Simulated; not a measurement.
# Mn2O4H2, a composed functional +U: a self-consistent calculation at fixed positions

Program: an electronic-structure code (development build), plane waves with its own PAW datasets. The cell is a known structure type with other elements put in, at an estimated volume. It was generated, and needn't be a real material.

## Input

Lengths are in Å, energies in eV and positions fractional. Keys for the starting density, mixing and convergence are left out.

```yaml
crystal:
  lattice:
    - [4.69860365, 0.0, 0.0]
    - [0.0, 4.21174076, 0.0]
    - [0.0, 0.0, 2.82369674]
  atoms:
    - { symbol: Mn, position: [0.0, 0.2749, 0.0] }
    - { symbol: Mn, position: [0.5, 0.7251, 0.5] }
    - { symbol: O, position: [0.344, 0.4987, 0.0] }
    - { symbol: O, position: [0.844, 0.5013, 0.5] }
    - { symbol: O, position: [0.647, 0.9992, 0.0] }
    - { symbol: O, position: [0.147, 0.0008, 0.5] }
    - { symbol: H, position: [0.5166, 0.1998, 0.0] }
    - { symbol: H, position: [0.0166, 0.8002, 0.5] }
kpoints:
  mp_grid: { grid: [4, 4, 6], shift: [0.0, 0.0, 0.0] }
magnetization:
  spin_polarized: false
scf:
  occupations: { method: fermi_dirac }
  lower_state_search: "off"
hamiltonian:
  pseudopotentials: { kind: paw }
  xc: { exchange: r2scan, correlation: pbesol }
  hubbard:
    projectors: all-electron-ortho-atomic
    sites: [{ species: Mn, l: d, u_eff: 1.63 }]
basis:
  ecutwfc: 500
```

## Result

- Free energy: -10124.9035 eV per cell, -1265.6129 eV per atom (its zero depends on the PAW datasets)
- Energy extrapolated to zero smearing: -10124.8825 eV per cell
- Valence electrons: 56
- k-points at the start of the run: 36
- Spin: not polarised

Electrons near each atom are the smooth valence density's integral over a sphere (radii in Å: Mn 1.40, O 0.95, H 0.66). The spheres may overlap, only waves up to 11 Å⁻¹ are summed, and the values aren't ionic charges.

| Atom | Electrons |
|---|---|
| Mn 1 | 15.89 |
| Mn 2 | 15.89 |
| O 3 | 5.90 |
| O 4 | 5.90 |
| O 5 | 5.95 |
| O 6 | 5.95 |
| H 7 | 0.93 |
| H 8 | 0.93 |

Eigenvalues of the Hubbard occupation matrices (for one spin):

- Mn 1 3d: 0.20 0.27 0.27 0.95 0.95
- Mn 2 3d: 0.20 0.27 0.27 0.95 0.95

Long-wave Fourier components of the smooth valence density, as its integral over the cell times exp(-iG·r), in electrons:

| h k l | d, Å | Re | Im |
|---|---|---|---|
| 0 1 0 | 4.212 | -3.36 | 0.00 |
| 1 1 0 | 3.136 | 0.03 | -19.9 |
| 1 -1 0 | 3.136 | -0.03 | 19.9 |
| 1 0 1 | 2.420 | 8.02 | -0.20 |
| 1 0 -1 | 2.420 | 8.02 | -0.20 |
| 2 0 0 | 2.349 | 13.2 | -0.45 |
| 0 1 1 | 2.345 | 0.00 | -18.0 |
| 0 1 -1 | 2.345 | 0.00 | -18.0 |
| 0 2 0 | 2.106 | -2.55 | 0.00 |
| 1 1 1 | 2.099 | -2.99 | 10.6 |
| 1 1 -1 | 2.099 | -2.99 | 10.6 |
| 1 -1 1 | 2.099 | -2.99 | 10.6 |
| 1 -1 -1 | 2.099 | -2.99 | 10.6 |
| 2 1 0 | 2.052 | -1.52 | -12.0 |

This state isn't known to be the ground state.
